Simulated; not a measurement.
# DyPd3B, PBE: a self-consistent calculation at fixed positions

Program: an electronic-structure code (development build), plane waves with its own PAW datasets. The cell is disordered. It was generated, and needn't be a real material.

## Input

Lengths are in Å, energies in eV and positions fractional. Keys for the starting density, mixing and convergence are left out.

```yaml
crystal:
  lattice:
    - [4.138608, 0.375929, -0.050158]
    - [0.363318, 4.490643, 0.311489]
    - [-0.753967, -0.548042, 3.823462]
  atoms:
    - { symbol: Dy, position: [0.513029, 0.04084, 0.218066] }
    - { symbol: Pd, position: [0.922695, 0.454482, 0.260646] }
    - { symbol: Pd, position: [0.047463, 0.846147, 0.703263] }
    - { symbol: Pd, position: [0.594723, 0.58077, 0.699561] }
    - { symbol: B, position: [0.266432, 0.276315, 0.686981] }
kpoints:
  mp_grid: { grid: [5, 4, 5], shift: [0.0, 0.0, 0.0] }
magnetization:
  spin_polarized: false
scf:
  occupations: { method: fermi_dirac }
  lower_state_search: "off"
hamiltonian:
  pseudopotentials: { kind: paw }
  xc: pbe
basis:
  ecutwfc: 420
```

## Result

- Free energy: -31674.5106 eV per cell, -6334.9021 eV per atom (its zero depends on the PAW datasets)
- Energy extrapolated to zero smearing: -31674.1471 eV per cell
- Valence electrons: 77
- k-points at the start of the run: 51
- Spin: not polarised

Electrons near each atom are the smooth valence density's integral over a sphere (radii in Å: Dy 1.40, Pd 1.40, B 1.15). The spheres may overlap, only waves up to 11 Å⁻¹ are summed, and the values aren't ionic charges.

| Atom | Electrons |
|---|---|
| Dy 1 | 18.31 |
| Pd 2 | 17.86 |
| Pd 3 | 17.80 |
| Pd 4 | 17.99 |
| B 5 | 2.93 |

Long-wave Fourier components of the smooth valence density, as its integral over the cell times exp(-iG·r), in electrons:

| h k l | d, Å | Re | Im |
|---|---|---|---|
| 0 1 0 | 4.445 | -3.49 | 8.86 |
| 1 0 0 | 4.010 | -1.14 | 9.51 |
| 0 0 1 | 3.838 | -6.91 | -0.32 |
| 1 1 0 | 3.237 | -7.65 | -7.08 |
| 1 0 -1 | 3.107 | -8.40 | -4.17 |
| 0 1 -1 | 2.983 | 24.2 | -0.09 |
| 0 1 1 | 2.832 | -14.6 | -8.44 |
| 1 -1 0 | 2.772 | -7.12 | -15.6 |
| 1 1 -1 | 2.767 | -4.08 | -28.3 |
| 1 0 1 | 2.527 | 0.96 | 2.44 |
| 1 -1 -1 | 2.372 | -11.1 | -28.8 |
| 1 1 1 | 2.259 | -5.16 | 27.0 |
| 0 2 0 | 2.222 | 16.5 | 0.76 |
| 1 -1 1 | 2.140 | 0.16 | 29.8 |

This state isn't known to be the ground state.
